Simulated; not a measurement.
# O3CrCl, r2SCAN: a self-consistent calculation at fixed positions

Program: an electronic-structure code (development build), plane waves with its own PAW datasets. The cell is a known structure type with other elements put in, at an estimated volume. It was generated, and needn't be a real material.

## Input

Lengths are in Å, energies in eV and positions fractional. Keys for the starting density, mixing and convergence are left out.

```yaml
crystal:
  lattice:
    - [3.789021, 0.0, 0.0]
    - [0.0, 3.789021, 0.0]
    - [0.0, 0.0, 3.789021]
  atoms:
    - { symbol: O, position: [0.5, 0.5, 0.0] }
    - { symbol: O, position: [0.0, 0.5, 0.5] }
    - { symbol: O, position: [0.5, 0.0, 0.5] }
    - { symbol: Cr, position: [0.5, 0.5, 0.5] }
    - { symbol: Cl, position: [0.0, 0.0, 0.0] }
kpoints:
  mp_grid: { grid: [5, 5, 5], shift: [0.5, 0.5, 0.5] }
magnetization:
  spin_polarized: false
scf:
  occupations: { method: gaussian, width: 0.2428 }
  lower_state_search: "off"
hamiltonian:
  pseudopotentials: { kind: paw }
  xc: r2scan
basis:
  ecutwfc: 500
```

## Result

- Free energy: -6167.0354 eV per cell, -1233.4071 eV per atom (its zero depends on the PAW datasets)
- Energy extrapolated to zero smearing: -6166.9820 eV per cell
- Valence electrons: 39
- k-points at the start of the run: 10
- Spin: not polarised

Electrons near each atom are the smooth valence density's integral over a sphere (radii in Å: O 0.95, Cr 1.40, Cl 1.28). The spheres may overlap, only waves up to 11 Å⁻¹ are summed, and the values aren't ionic charges.

| Atom | Electrons |
|---|---|
| O 1 | 5.56 |
| O 2 | 5.56 |
| O 3 | 5.56 |
| Cr 4 | 14.65 |
| Cl 5 | 5.93 |

Long-wave Fourier components of the smooth valence density, as its integral over the cell times exp(-iG·r), in electrons:

| h k l | d, Å | Re | Im |
|---|---|---|---|
| 0 0 1 | 3.789 | -10.9 | 0.00 |
| 0 1 0 | 3.789 | -10.9 | 0.00 |
| 1 0 0 | 3.789 | -10.9 | 0.00 |
| 0 1 1 | 2.679 | 7.23 | 0.00 |
| 0 1 -1 | 2.679 | 7.23 | 0.00 |
| 1 0 1 | 2.679 | 7.23 | 0.00 |
| 1 0 -1 | 2.679 | 7.23 | 0.00 |
| 1 1 0 | 2.679 | 7.23 | 0.00 |
| 1 -1 0 | 2.679 | 7.23 | 0.00 |
| 1 1 1 | 2.188 | 4.64 | 0.00 |
| 1 1 -1 | 2.188 | 4.64 | 0.00 |
| 1 -1 1 | 2.188 | 4.64 | 0.00 |
| 1 -1 -1 | 2.188 | 4.64 | 0.00 |
| 0 0 2 | 1.895 | 15.5 | 0.00 |

This state isn't known to be the ground state.
